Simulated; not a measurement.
# Rb2O2Co, r2SCAN: a self-consistent calculation at fixed positions

Program: an electronic-structure code (development build), plane waves with its own PAW datasets. The cell is a known structure type with other elements put in, at an estimated volume. It was generated, and needn't be a real material.

## Input

Lengths are in Å, energies in eV and positions fractional. Keys for the starting density, mixing and convergence are left out.

```yaml
crystal:
  lattice:
    - [0.0, 4.130749, 0.0]
    - [4.130749, 0.0, 0.0]
    - [2.065374, 2.065374, -6.517381]
  atoms:
    - { symbol: Rb, position: [0.3451, 0.3451, 0.3098] }
    - { symbol: Rb, position: [0.6549, 0.6549, 0.6902] }
    - { symbol: O, position: [0.1273, 0.1273, 0.7454] }
    - { symbol: O, position: [0.8727, 0.8727, 0.2546] }
    - { symbol: Co, position: [0.0, 0.0, 0.0] }
kpoints:
  mp_grid: { grid: [5, 5, 3], shift: [0.5, 0.5, 0.5] }
magnetization:
  spin_polarized: false
scf:
  occupations: { method: fermi_dirac }
  lower_state_search: "off"
hamiltonian:
  pseudopotentials: { kind: paw }
  xc: r2scan
basis:
  ecutwfc: 500
```

## Result

- Free energy: -12824.6823 eV per cell, -2564.9365 eV per atom (its zero depends on the PAW datasets)
- Energy extrapolated to zero smearing: -12824.5764 eV per cell
- Valence electrons: 47
- k-points at the start of the run: 24
- Spin: not polarised

Electrons near each atom are the smooth valence density's integral over a sphere (radii in Å: Rb 1.40, O 0.95, Co 1.39). The spheres may overlap, only waves up to 11 Å⁻¹ are summed, and the values aren't ionic charges.

| Atom | Electrons |
|---|---|
| Rb 1 | 7.47 |
| Rb 2 | 7.47 |
| O 3 | 5.69 |
| O 4 | 5.69 |
| Co 5 | 17.98 |

Long-wave Fourier components of the smooth valence density, as its integral over the cell times exp(-iG·r), in electrons:

| h k l | d, Å | Re | Im |
|---|---|---|---|
| 0 0 1 | 6.517 | 10.1 | 0.00 |
| 0 1 1 | 3.938 | 15.0 | 0.00 |
| 0 1 0 | 3.938 | 15.0 | 0.00 |
| 1 0 0 | 3.938 | 15.0 | 0.00 |
| 1 0 1 | 3.938 | 15.0 | 0.00 |
| 0 0 2 | 3.259 | -3.16 | 0.00 |
| 0 1 2 | 2.994 | 14.0 | 0.00 |
| 0 1 -1 | 2.994 | 14.0 | 0.00 |
| 1 0 2 | 2.994 | 14.0 | 0.00 |
| 1 0 -1 | 2.994 | 14.0 | 0.00 |
| 1 1 1 | 2.921 | 29.2 | 0.00 |
| 1 -1 0 | 2.921 | 29.2 | 0.00 |
| 1 1 0 | 2.665 | 8.71 | 0.00 |
| 1 1 2 | 2.665 | 8.71 | 0.00 |

This state isn't known to be the ground state.
